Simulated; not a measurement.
# P8Ni2Si2Yb, r2SCAN: a self-consistent calculation at fixed positions

Program: an electronic-structure code (development build), plane waves with its own PAW datasets. The cell is a stack of two films. It was generated, and needn't be a real material.

## Input

Lengths are in Å, energies in eV and positions fractional. Keys for the starting density, mixing and convergence are left out.

```yaml
crystal:
  lattice:
    - [3.61181, -0.022547, -0.049096]
    - [0.025867, -4.084329, -0.060143]
    - [-0.212229, 0.226606, 15.282368]
  atoms:
    - { symbol: P, position: [0.404813, 0.531934, 0.087369] }
    - { symbol: P, position: [0.970817, 0.448387, 0.421621] }
    - { symbol: P, position: [0.966096, 0.019617, 0.229827] }
    - { symbol: P, position: [0.456443, 0.024325, 0.55179] }
    - { symbol: P, position: [0.394608, 0.641506, 0.221101] }
    - { symbol: P, position: [0.954042, 0.696943, 0.56949] }
    - { symbol: P, position: [0.912538, 0.159466, 0.096514] }
    - { symbol: P, position: [0.43823, 0.195899, 0.430792] }
    - { symbol: Ni, position: [0.247066, 0.957025, 0.785768] }
    - { symbol: Ni, position: [0.733135, 0.476044, 0.768902] }
    - { symbol: Si, position: [0.238958, 0.479743, 0.695887] }
    - { symbol: Si, position: [0.750936, 0.972907, 0.846591] }
    - { symbol: Yb, position: [0.292999, 0.411056, 0.927546] }
kpoints:
  mp_grid: { grid: [5, 5, 2], shift: [0.0, 0.5, 0.0] }
magnetization:
  spin_polarized: false
scf:
  occupations: { method: fermi_dirac }
  lower_state_search: standard
hamiltonian:
  pseudopotentials: { kind: paw }
  xc: r2scan
basis:
  ecutwfc: 500
```

## Result

- Free energy: -32845.7440 eV per cell, -2526.5957 eV per atom (its zero depends on the PAW datasets)
- Energy extrapolated to zero smearing: -32845.6351 eV per cell
- Valence electrons: 108
- k-points at the start of the run: 26
- Spin: not polarised

Electrons near each atom are the smooth valence density's integral over a sphere (radii in Å: P 1.39, Ni 1.38, Si 1.40, Yb 1.40). The spheres may overlap, only waves up to 11 Å⁻¹ are summed, and the values aren't ionic charges.

| Atom | Electrons |
|---|---|
| P 1 | 4.91 |
| P 2 | 4.90 |
| P 3 | 4.68 |
| P 4 | 4.96 |
| P 5 | 4.75 |
| P 6 | 4.69 |
| P 7 | 4.70 |
| P 8 | 5.34 |
| Ni 9 | 18.33 |
| Ni 10 | 18.22 |
| Si 11 | 3.80 |
| Si 12 | 4.27 |
| Yb 13 | 22.20 |

Long-wave Fourier components of the smooth valence density, as its integral over the cell times exp(-iG·r), in electrons:

| h k l | d, Å | Re | Im |
|---|---|---|---|
| 0 0 1 | 15.273 | 20.2 | 36.6 |
| 0 0 2 | 7.637 | -15.7 | 20.9 |
| 0 0 3 | 5.091 | -20.1 | -9.74 |
| 0 1 0 | 4.083 | -16.6 | -9.58 |
| 0 1 -1 | 3.973 | -13.4 | -0.99 |
| 0 1 1 | 3.916 | -11.4 | -14.9 |
| 0 0 4 | 3.818 | 16.6 | -1.12 |
| 0 1 -2 | 3.645 | -17.3 | -1.90 |
| 1 0 0 | 3.611 | -5.44 | -19.0 |
| 0 1 2 | 3.557 | 0.79 | -17.8 |
| 1 0 -1 | 3.535 | -10.8 | -11.6 |
| 1 0 1 | 3.493 | 1.88 | -19.3 |
| 1 0 -2 | 3.299 | -16.7 | -6.42 |
| 0 1 -3 | 3.232 | -13.6 | 2.93 |

This state isn't known to be the ground state.
